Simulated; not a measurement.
# F3La, r2SCAN: a self-consistent calculation at fixed positions

Program: an electronic-structure code (development build), plane waves with its own PAW datasets. The cell is a crystal's, with a point defect. It was generated, and needn't be a real material.

## Input

Lengths are in Å, energies in eV and positions fractional. Keys for the starting density, mixing and convergence are left out.

```yaml
crystal:
  lattice:
    - [3.980286, -0.003459, 0.050249]
    - [-0.003459, 4.031605, 0.049962]
    - [0.050249, 0.049962, 4.025245]
  atoms:
    - { symbol: F, position: [0.494091, 0.49679, 0.980488] }
    - { symbol: F, position: [0.007549, 0.505662, 0.505059] }
    - { symbol: F, position: [0.4978, 0.990649, 0.481519] }
    - { symbol: La, position: [0.993432, 0.991606, 0.996354] }
kpoints:
  mp_grid: { grid: [5, 5, 5], shift: [0.5, 0.5, 0.0] }
magnetization:
  spin_polarized: false
scf:
  occupations: { method: fermi_dirac }
  lower_state_search: "off"
hamiltonian:
  pseudopotentials: { kind: paw }
  xc: r2scan
basis:
  ecutwfc: 500
```

## Result

- Free energy: -8700.7736 eV per cell, -2175.1934 eV per atom (its zero depends on the PAW datasets)
- Energy extrapolated to zero smearing: -8700.7736 eV per cell
- Valence electrons: 32
- k-points at the start of the run: 63
- Spin: not polarised

Electrons near each atom are the smooth valence density's integral over a sphere (radii in Å: F 0.96, La 1.40). The spheres may overlap, only waves up to 11 Å⁻¹ are summed, and the values aren't ionic charges.

| Atom | Electrons |
|---|---|
| F 1 | 6.68 |
| F 2 | 6.68 |
| F 3 | 6.68 |
| La 4 | 7.79 |

Long-wave Fourier components of the smooth valence density, as its integral over the cell times exp(-iG·r), in electrons:

| h k l | d, Å | Re | Im |
|---|---|---|---|
| 0 1 0 | 4.031 | -0.65 | 0.77 |
| 0 0 1 | 4.023 | -0.64 | 0.36 |
| 1 0 0 | 3.979 | -0.68 | -0.38 |
| 0 1 1 | 2.884 | -1.55 | -1.80 |
| 1 0 1 | 2.865 | -1.66 | 0.52 |
| 1 -1 0 | 2.835 | -1.72 | 0.35 |
| 1 1 0 | 2.829 | -1.72 | 0.71 |
| 0 1 -1 | 2.813 | -1.71 | 0.94 |
| 1 0 -1 | 2.794 | -1.78 | 0.04 |
| 1 1 1 | 2.353 | 16.3 | 1.46 |
| 1 -1 1 | 2.318 | 16.2 | 0.81 |
| 1 -1 -1 | 2.317 | 16.1 | -1.21 |
| 1 1 -1 | 2.276 | 15.9 | -0.57 |
| 0 2 0 | 2.015 | 13.5 | 0.50 |

This state isn't known to be the ground state.
